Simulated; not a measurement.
# Cu2O4Ag2, BLYP: a self-consistent calculation at fixed positions

Program: an electronic-structure code (development build), plane waves with its own PAW datasets. The cell is strained, with displaced atoms. It was generated, and needn't be a real material.

## Input

Lengths are in Å, energies in eV and positions fractional. Keys for the starting density, mixing and convergence are left out.

```yaml
crystal:
  lattice:
    - [1.535585, 2.584806, 0.010351]
    - [-1.49472, 2.561213, 0.009995]
    - [0.001454, 0.047911, 12.195155]
  atoms:
    - { symbol: Cu, position: [0.98497, 0.986185, 0.005032] }
    - { symbol: Cu, position: [0.969111, 0.970786, 0.502411] }
    - { symbol: O, position: [0.349283, 0.339018, 0.115519] }
    - { symbol: O, position: [0.606491, 0.727666, 0.578702] }
    - { symbol: O, position: [0.348328, 0.318367, 0.428819] }
    - { symbol: O, position: [0.637322, 0.686323, 0.927211] }
    - { symbol: Ag, position: [0.420689, 0.272329, 0.244946] }
    - { symbol: Ag, position: [0.72998, 0.565231, 0.76939] }
kpoints:
  mp_grid: { grid: [7, 7, 2], shift: [0.0, 0.0, 0.0] }
magnetization:
  spin_polarized: false
scf:
  occupations: { method: methfessel_paxton, width: 0.0569 }
  lower_state_search: "off"
hamiltonian:
  pseudopotentials: { kind: paw }
  xc: blyp
basis:
  ecutwfc: 420
```

## Result

- Free energy: -30746.4782 eV per cell, -3843.3098 eV per atom (its zero depends on the PAW datasets)
- Energy extrapolated to zero smearing: -30746.4781 eV per cell
- Valence electrons: 100
- k-points at the start of the run: 50
- Spin: not polarised

Electrons near each atom are the smooth valence density's integral over a sphere (radii in Å: Cu 1.40, O 0.95, Ag 1.40). The spheres may overlap, only waves up to 11 Å⁻¹ are summed, and the values aren't ionic charges.

| Atom | Electrons |
|---|---|
| Cu 1 | 18.89 |
| Cu 2 | 19.62 |
| O 3 | 5.97 |
| O 4 | 5.62 |
| O 5 | 5.64 |
| O 6 | 5.69 |
| Ag 7 | 19.10 |
| Ag 8 | 18.15 |

Long-wave Fourier components of the smooth valence density, as the integral over the cell of the density times exp(-iG·r), in electrons:

| h k l | d, Å | Re | Im |
|---|---|---|---|
| 0 0 1 | 12.195 | 2.01 | -1.48 |
| 0 0 2 | 6.097 | 12.3 | -0.06 |
| 0 0 3 | 4.065 | -10.3 | 0.99 |
| 0 0 4 | 3.049 | 44.6 | -3.59 |
| 1 0 0 | 2.629 | 5.00 | 8.74 |
| 0 1 0 | 2.593 | 8.91 | -2.32 |
| 1 1 0 | 2.573 | 11.4 | 7.10 |
| 1 0 1 | 2.572 | -21.7 | 8.88 |
| 1 0 -1 | 2.568 | 22.7 | -7.04 |
| 0 1 1 | 2.538 | -24.3 | -8.00 |
| 0 1 -1 | 2.534 | 20.2 | 6.98 |
| 1 1 1 | 2.521 | 28.6 | -3.30 |
| 1 1 -1 | 2.513 | -26.3 | -4.56 |
| 0 0 5 | 2.439 | 7.13 | 1.18 |

This state isn't known to be the ground state.
